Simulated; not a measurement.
# Ti2O6N, a composed functional: a self-consistent calculation at fixed positions

Program: an electronic-structure code (development build), plane waves with its own PAW datasets. The cell is a known structure type with other elements put in, at an estimated volume. It was generated, and needn't be a real material.

## Input

Lengths are in Å, energies in eV and positions fractional. Keys for the starting density, mixing and convergence are left out.

```yaml
crystal:
  lattice:
    - [0.0, 3.582404, 0.0]
    - [4.600728, -1.791202, 0.0]
    - [-1.421233, 1.791202, -5.773938]
  atoms:
    - { symbol: Ti, position: [0.822, 0.2495, 0.6055] }
    - { symbol: Ti, position: [0.178, 0.7505, 0.3945] }
    - { symbol: O, position: [0.298, 0.185, 0.589] }
    - { symbol: O, position: [0.702, 0.815, 0.411] }
    - { symbol: "N", position: [0.0, 0.0, 0.0] }
    - { symbol: O, position: [0.974, 0.634, 0.686] }
    - { symbol: O, position: [0.026, 0.366, 0.314] }
    - { symbol: O, position: [0.66, 0.203, 0.883] }
    - { symbol: O, position: [0.34, 0.797, 0.117] }
kpoints:
  mp_grid: { grid: [6, 4, 3], shift: [0.0, 0.5, 0.0] }
magnetization:
  spin_polarized: false
scf:
  occupations: { method: fermi_dirac }
  lower_state_search: "off"
hamiltonian:
  pseudopotentials: { kind: paw }
  xc: { exchange: pbe, correlation: pbe }
basis:
  ecutwfc: 420
```

## Result

- Free energy: -8779.5930 eV per cell, -975.5103 eV per atom (its zero depends on the PAW datasets)
- Energy extrapolated to zero smearing: -8779.5071 eV per cell
- Valence electrons: 65
- k-points at the start of the run: 36
- Spin: not polarised

Electrons near each atom are the smooth valence density's integral over a sphere (radii in Å: Ti 1.40, O 0.95, N 1.02). The spheres may overlap, only waves up to 11 Å⁻¹ are summed, and the values aren't ionic charges.

| Atom | Electrons |
|---|---|
| Ti 1 | 13.65 |
| Ti 2 | 13.65 |
| O 3 | 5.83 |
| O 4 | 5.83 |
| N 5 | 3.91 |
| O 6 | 5.69 |
| O 7 | 5.69 |
| O 8 | 5.49 |
| O 9 | 5.49 |

Long-wave Fourier components of the smooth valence density, as its integral over the cell times exp(-iG·r), in electrons:

| h k l | d, Å | Re | Im |
|---|---|---|---|
| 0 0 1 | 5.774 | -17.2 | 0.00 |
| 0 1 0 | 4.467 | 4.12 | 0.00 |
| 0 1 -1 | 4.030 | -10.1 | 0.00 |
| 1 0 0 | 3.274 | 11.4 | 0.00 |
| 1 -1 1 | 3.274 | 11.4 | 0.00 |
| 0 1 1 | 3.184 | 17.6 | 0.00 |
| 1 0 1 | 3.122 | -16.8 | 0.00 |
| 1 -1 0 | 3.122 | -16.8 | 0.00 |
| 0 0 2 | 2.887 | 4.97 | 0.00 |
| 0 1 -2 | 2.742 | 16.0 | 0.00 |
| 1 0 -1 | 2.635 | 2.72 | 0.00 |
| 1 -1 2 | 2.635 | 2.72 | 0.00 |
| 1 0 2 | 2.412 | -4.06 | 0.00 |
| 1 -1 -1 | 2.412 | -4.06 | 0.00 |

This state isn't known to be the ground state.
